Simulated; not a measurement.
# Y2Se6Ag2Ba2, a composed functional: a self-consistent calculation at fixed positions

Program: an electronic-structure code (development build), plane waves with its own PAW datasets. The cell is a slab in vacuum. It was generated, and needn't be a real material.

## Input

Lengths are in Å, energies in eV and positions fractional. Keys for the starting density, mixing and convergence are left out.

```yaml
crystal:
  lattice:
    - [12.675849, 0.0, 0.0]
    - [-0.685551, 4.05804, 0.0]
    - [0.0, 0.0, 22.18571337]
  atoms:
    - { symbol: "Y", position: [0.811172, 0.276422, 0.55172174] }
    - { symbol: "Y", position: [0.448526, 0.080236, 0.42595875] }
    - { symbol: Se, position: [0.845968, 0.761033, 0.46531631] }
    - { symbol: Se, position: [0.327454, 0.540403, 0.48041082] }
    - { symbol: Se, position: [0.029057, 0.356689, 0.38312944] }
    - { symbol: Se, position: [0.278757, 0.975638, 0.61687056] }
    - { symbol: Ag, position: [0.632007, 0.713487, 0.47378573] }
    - { symbol: Ag, position: [0.233668, 0.475705, 0.39326705] }
    - { symbol: Se, position: [0.03291, 0.358368, 0.58758601] }
    - { symbol: Se, position: [0.57354, 0.131236, 0.52777787] }
    - { symbol: Ba, position: [0.490283, 0.625289, 0.61569305] }
    - { symbol: Ba, position: [0.118239, 0.950211, 0.48111763] }
kpoints:
  mp_grid: { grid: [2, 5, 1], shift: [0.0, 0.5, 0.0] }
magnetization:
  spin_polarized: false
scf:
  occupations: { method: fermi_dirac }
  lower_state_search: "off"
hamiltonian:
  pseudopotentials: { kind: paw }
  xc: { exchange: r2scan, correlation: pbe }
efield:
  axis: 3
  dipole_correction: true
  amplitude: -0.026
basis:
  ecutwfc: 500
```

## Result

- Free energy: -67727.4785 eV per cell, -5643.9565 eV per atom (its zero depends on the PAW datasets)
- Energy extrapolated to zero smearing: -67727.3437 eV per cell
- Valence electrons: 176
- k-points at the start of the run: 6
- Spin: not polarised

Electrons near each atom are the smooth valence density's integral over a sphere (radii in Å: Y 1.40, Se 1.40, Ag 1.40, Ba 1.40). The spheres may overlap, only waves up to 11 Å⁻¹ are summed, and the values aren't ionic charges.

| Atom | Electrons |
|---|---|
| Y 1 | 8.73 |
| Y 2 | 8.75 |
| Se 3 | 15.02 |
| Se 4 | 15.30 |
| Se 5 | 14.93 |
| Se 6 | 14.80 |
| Ag 7 | 18.21 |
| Ag 8 | 18.25 |
| Se 9 | 14.90 |
| Se 10 | 15.43 |
| Ba 11 | 7.39 |
| Ba 12 | 7.40 |

Long-wave Fourier components of the smooth valence density, as its integral over the cell times exp(-iG·r), in electrons:

| h k l | d, Å | Re | Im |
|---|---|---|---|
| 0 0 1 | 22.186 | -154 | -5.20 |
| 1 0 0 | 12.499 | -2.87 | -20.9 |
| 0 0 2 | 11.093 | 99.6 | 10.1 |
| 1 0 1 | 10.890 | 2.03 | 4.02 |
| 1 0 -1 | 10.890 | 9.31 | 19.9 |
| 1 0 2 | 8.297 | -6.03 | 18.8 |
| 1 0 -2 | 8.297 | -19.4 | 0.69 |
| 0 0 3 | 7.395 | -37.8 | -13.9 |
| 1 0 3 | 6.365 | 12.3 | -33.5 |
| 1 0 -3 | 6.365 | 29.1 | -30.0 |
| 2 0 0 | 6.249 | -0.77 | -7.47 |
| 2 0 1 | 6.015 | -2.31 | 9.49 |
| 2 0 -1 | 6.015 | 4.94 | 4.19 |
| 0 0 4 | 5.546 | -6.01 | 16.0 |

This state isn't known to be the ground state.
